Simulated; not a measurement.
# O, r2SCAN: a self-consistent calculation at fixed positions

Program: an electronic-structure code (development build), plane waves with its own PAW datasets. The system is an isolated atom, molecule or cluster in a periodic box.

## Input

Lengths are in Å, energies in eV and positions fractional. Keys for the starting density, mixing and convergence are left out.

```yaml
crystal:
  lattice:
    - [8.973333, 0.0, 0.0]
    - [0.0, 9.314347, 0.0]
    - [0.0, 0.0, 10.192999]
  atoms:
    - { symbol: O, position: [0.025532, 0.215379, 0.250839] }
kpoints:
  mp_grid: { grid: [1, 1, 1], shift: [0.0, 0.0, 0.0] }
magnetization:
  spin_polarized: false
scf:
  occupations: { method: fermi_dirac, width: 0.0587 }
  lower_state_search: "off"
hamiltonian:
  pseudopotentials: { kind: paw }
  xc: r2scan
basis:
  ecutwfc: 500
```

## Result

- Free energy: -560.4865 eV per cell, -560.4865 eV per atom (its zero depends on the PAW datasets)
- Energy extrapolated to zero smearing: -560.3744 eV per cell
- Valence electrons: 6
- k-points at the start of the run: 1
- Spin: not polarised

Electrons near each atom are the smooth valence density's integral over a sphere (radii in Å: O 0.95). The spheres may overlap, only waves up to 11 Å⁻¹ are summed, and the values aren't ionic charges.

| Atom | Electrons |
|---|---|
| O 1 | 5.02 |

Long-wave Fourier components of the smooth valence density, as its integral over the cell times exp(-iG·r), in electrons:

| h k l | d, Å | Re | Im |
|---|---|---|---|
| 0 0 1 | 10.193 | -0.03 | -5.80 |
| 0 1 0 | 9.314 | 1.24 | -5.63 |
| 1 0 0 | 8.973 | 5.67 | -0.92 |
| 0 1 1 | 6.876 | -5.45 | -1.17 |
| 0 1 -1 | 6.876 | 5.44 | 1.23 |
| 1 0 1 | 6.735 | -0.92 | -5.48 |
| 1 0 -1 | 6.735 | 0.86 | 5.49 |
| 1 1 0 | 6.462 | 0.32 | -5.51 |
| 1 -1 0 | 6.462 | 2.04 | 5.13 |
| 1 1 1 | 5.458 | -5.34 | -0.28 |
| 1 1 -1 | 5.458 | 5.33 | 0.33 |
| 1 -1 1 | 5.458 | 4.96 | -2.00 |
| 1 -1 -1 | 5.458 | -4.98 | 1.95 |
| 0 0 2 | 5.096 | -5.26 | 0.06 |

This state isn't known to be the ground state.
